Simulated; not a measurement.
# Au10Ca2, LDA: a self-consistent calculation at fixed positions

Program: an electronic-structure code (development build), plane waves with its own PAW datasets. The cell is a slab in vacuum. It was generated, and needn't be a real material.

## Input

Lengths are in Å, energies in eV and positions fractional. Keys for the starting density, mixing and convergence are left out.

```yaml
crystal:
  lattice:
    - [5.374914, 0.0, 0.0]
    - [0.105252, -5.392056, 0.0]
    - [0.0, 0.0, 23.59764297]
  atoms:
    - { symbol: Au, position: [0.544344, 0.073624, 0.40524218] }
    - { symbol: Au, position: [0.08984, 0.522841, 0.55993284] }
    - { symbol: Ca, position: [0.537895, 0.50703, 0.48022254] }
    - { symbol: Ca, position: [0.10255, 0.060405, 0.63979453] }
    - { symbol: Au, position: [0.811099, 0.613712, 0.36020547] }
    - { symbol: Au, position: [0.290988, 0.015709, 0.50936878] }
    - { symbol: Au, position: [0.372749, 0.630133, 0.3631199] }
    - { symbol: Au, position: [0.823188, 0.047673, 0.51030027] }
    - { symbol: Au, position: [0.018159, 0.836391, 0.44266597] }
    - { symbol: Au, position: [0.554661, 0.301905, 0.59694348] }
    - { symbol: Au, position: [0.054628, 0.302952, 0.44193976] }
    - { symbol: Au, position: [0.543744, 0.798749, 0.59540447] }
kpoints:
  mp_grid: { grid: [4, 4, 1], shift: [0.5, 0.0, 0.0] }
magnetization:
  spin_polarized: false
scf:
  occupations: { method: fermi_dirac }
  lower_state_search: "off"
hamiltonian:
  pseudopotentials: { kind: paw }
  xc: lda
efield:
  axis: 3
  dipole_correction: true
  amplitude: 0.163
basis:
  ecutwfc: 420
```

## Result

- Free energy: -132191.2615 eV per cell, -11015.9385 eV per atom (its zero depends on the PAW datasets)
- Energy extrapolated to zero smearing: -132191.1956 eV per cell
- Valence electrons: 210
- k-points at the start of the run: 8
- Spin: not polarised

Electrons near each atom are the smooth valence density's integral over a sphere (radii in Å: Au 1.40, Ca 1.40). The spheres may overlap, only waves up to 11 Å⁻¹ are summed, and the values aren't ionic charges.

| Atom | Electrons |
|---|---|
| Au 1 | 17.78 |
| Au 2 | 17.74 |
| Ca 3 | 8.58 |
| Ca 4 | 8.36 |
| Au 5 | 17.98 |
| Au 6 | 18.28 |
| Au 7 | 17.93 |
| Au 8 | 18.45 |
| Au 9 | 18.54 |
| Au 10 | 17.88 |
| Au 11 | 18.11 |
| Au 12 | 17.88 |

Long-wave Fourier components of the smooth valence density, as its integral over the cell times exp(-iG·r), in electrons:

| h k l | d, Å | Re | Im |
|---|---|---|---|
| 0 0 1 | 23.598 | -177 | -15.8 |
| 0 0 2 | 11.799 | 98.5 | 19.1 |
| 0 0 3 | 7.866 | -16.4 | -8.36 |
| 0 0 4 | 5.899 | -31.7 | -6.50 |
| 0 1 0 | 5.392 | 8.68 | 7.21 |
| 1 0 0 | 5.374 | -5.30 | -2.16 |
| 0 1 1 | 5.257 | 1.35 | 9.20 |
| 0 1 -1 | 5.257 | -27.0 | -12.3 |
| 1 0 1 | 5.240 | 4.43 | -1.74 |
| 1 0 -1 | 5.240 | -3.49 | 8.42 |
| 0 1 2 | 4.904 | 5.68 | -19.3 |
| 0 1 -2 | 4.904 | 37.5 | -1.73 |
| 1 0 2 | 4.891 | 7.32 | 5.68 |
| 1 0 -2 | 4.891 | 15.6 | -17.9 |

This state isn't known to be the ground state.
